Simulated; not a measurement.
# Pb3PtYb3Ge6Al6, PBE: a self-consistent calculation at fixed positions

Program: an electronic-structure code (development build), plane waves with its own PAW datasets. The cell is a stack of two films. It was generated, and needn't be a real material.

## Input

Lengths are in Å, energies in eV and positions fractional. Keys for the starting density, mixing and convergence are left out.

```yaml
crystal:
  lattice:
    - [6.708579, 0.038182, 0.100306]
    - [0.024674, 4.300631, -0.032469]
    - [0.229235, -0.11483, 15.369275]
  atoms:
    - { symbol: Pb, position: [0.765485, 0.059052, 0.039445] }
    - { symbol: Pb, position: [0.256997, 0.032058, 0.078371] }
    - { symbol: Pb, position: [0.519991, 0.526095, 0.147226] }
    - { symbol: Pt, position: [0.982717, 0.506073, 0.166289] }
    - { symbol: Yb, position: [0.590908, 0.221488, 0.349286] }
    - { symbol: Yb, position: [0.532031, 0.753046, 0.617102] }
    - { symbol: Yb, position: [0.579685, 0.253237, 0.835567] }
    - { symbol: Ge, position: [0.303303, 0.818136, 0.427406] }
    - { symbol: Ge, position: [0.318104, 0.272672, 0.684397] }
    - { symbol: Ge, position: [0.294856, 0.731866, 0.920149] }
    - { symbol: Ge, position: [0.783414, 0.688889, 0.261627] }
    - { symbol: Ge, position: [0.797527, 0.245594, 0.524726] }
    - { symbol: Ge, position: [0.791141, 0.75148, 0.755016] }
    - { symbol: Al, position: [0.939589, 0.727802, 0.433929] }
    - { symbol: Al, position: [0.908267, 0.208933, 0.684265] }
    - { symbol: Al, position: [0.911692, 0.663323, 0.930262] }
    - { symbol: Al, position: [0.159868, 0.775737, 0.271509] }
    - { symbol: Al, position: [0.206021, 0.269218, 0.502882] }
    - { symbol: Al, position: [0.214909, 0.765415, 0.759251] }
kpoints:
  mp_grid: { grid: [3, 4, 2], shift: [0.5, 0.5, 0.5] }
magnetization:
  spin_polarized: false
scf:
  occupations: { method: fermi_dirac, width: 0.0889 }
  lower_state_search: "off"
hamiltonian:
  pseudopotentials: { kind: paw }
  xc: pbe
basis:
  ecutwfc: 420
```

## Result

- Free energy: -118621.8755 eV per cell, -6243.2566 eV per atom (its zero depends on the PAW datasets)
- Energy extrapolated to zero smearing: -118621.7021 eV per cell
- Valence electrons: 234
- k-points at the start of the run: 12
- Spin: not polarised

Electrons near each atom are the smooth valence density's integral over a sphere (radii in Å: Pb 1.40, Pt 1.40, Yb 1.40, Ge 1.40, Al 1.40). The spheres may overlap, only waves up to 11 Å⁻¹ are summed, and the values aren't ionic charges.

| Atom | Electrons |
|---|---|
| Pb 1 | 12.11 |
| Pb 2 | 12.06 |
| Pb 3 | 12.15 |
| Pt 4 | 17.28 |
| Yb 5 | 22.05 |
| Yb 6 | 22.12 |
| Yb 7 | 22.05 |
| Ge 8 | 13.19 |
| Ge 9 | 13.17 |
| Ge 10 | 12.92 |
| Ge 11 | 13.68 |
| Ge 12 | 12.98 |
| Ge 13 | 13.18 |
| Al 14 | 2.01 |
| Al 15 | 2.07 |
| Al 16 | 1.99 |
| Al 17 | 2.14 |
| Al 18 | 2.00 |
| Al 19 | 2.09 |

Long-wave Fourier components of the smooth valence density, as its integral over the cell times exp(-iG·r), in electrons:

| h k l | d, Å | Re | Im |
|---|---|---|---|
| 0 0 1 | 15.363 | -1.08 | -0.90 |
| 0 0 2 | 7.681 | -17.4 | -11.1 |
| 1 0 0 | 6.706 | -49.7 | 28.1 |
| 1 0 1 | 6.215 | 21.7 | -30.5 |
| 1 0 -1 | 6.080 | 9.33 | 14.7 |
| 1 0 2 | 5.128 | 1.15 | -38.0 |
| 0 0 3 | 5.121 | -4.20 | -10.1 |
| 1 0 -2 | 4.978 | 9.90 | -5.67 |
| 0 1 0 | 4.300 | -3.66 | 1.05 |
| 0 1 -1 | 4.157 | -2.68 | -9.74 |
| 1 0 3 | 4.130 | -30.5 | -13.1 |
| 0 1 1 | 4.125 | -3.40 | 10.5 |
| 1 0 -3 | 4.012 | -8.67 | -3.52 |
| 0 0 4 | 3.841 | -31.6 | -7.46 |

This state isn't known to be the ground state.
